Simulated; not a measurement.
# Zn, r2SCAN: a self-consistent calculation at fixed positions

Program: an electronic-structure code (development build), plane waves with its own PAW datasets. The system is an isolated atom, molecule or cluster in a periodic box.

## Input

Lengths are in Å, energies in eV and positions fractional. Keys for the starting density, mixing and convergence are left out.

```yaml
crystal:
  lattice:
    - [11.050214, 0.0, 0.0]
    - [0.0, 10.03275, 0.0]
    - [0.0, 0.0, 11.86254]
  atoms:
    - { symbol: Zn, position: [0.612365, 0.851104, 0.649285] }
kpoints:
  mp_grid: { grid: [1, 1, 1], shift: [0.0, 0.0, 0.0] }
magnetization:
  spin_polarized: false
scf:
  occupations: { method: methfessel_paxton, width: 0.28 }
  lower_state_search: "off"
hamiltonian:
  pseudopotentials: { kind: paw }
  xc: r2scan
basis:
  ecutwfc: 500
```

## Result

- Free energy: -3324.1991 eV per cell, -3324.1991 eV per atom (its zero depends on the PAW datasets)
- Energy extrapolated to zero smearing: -3324.1991 eV per cell
- Valence electrons: 12
- k-points at the start of the run: 1
- Spin: not polarised

Electrons near each atom are the smooth valence density's integral over a sphere (radii in Å: Zn 1.40). The spheres may overlap, only waves up to 11 Å⁻¹ are summed, and the values aren't ionic charges.

| Atom | Electrons |
|---|---|
| Zn 1 | 10.83 |

Long-wave Fourier components of the smooth valence density, as its integral over the cell times exp(-iG·r), in electrons:

| h k l | d, Å | Re | Im |
|---|---|---|---|
| 0 0 1 | 11.863 | -6.89 | 9.39 |
| 1 0 0 | 11.050 | -8.83 | 7.53 |
| 0 1 0 | 10.033 | 6.84 | 9.27 |
| 1 0 1 | 8.086 | -0.82 | -11.3 |
| 1 0 -1 | 8.086 | 11.0 | 2.59 |
| 0 1 1 | 7.660 | -11.2 | 0.03 |
| 0 1 -1 | 7.660 | 3.34 | -10.7 |
| 1 1 0 | 7.428 | -10.9 | -2.54 |
| 1 -1 0 | 7.428 | 0.79 | 11.1 |
| 1 1 1 | 6.296 | 8.26 | -7.08 |
| 1 1 -1 | 6.296 | 4.27 | 10.0 |
| 1 -1 1 | 6.296 | -9.20 | -5.80 |
| 1 -1 -1 | 6.296 | 8.29 | -7.03 |
| 0 0 2 | 5.931 | -3.23 | -10.3 |

This state isn't known to be the ground state.
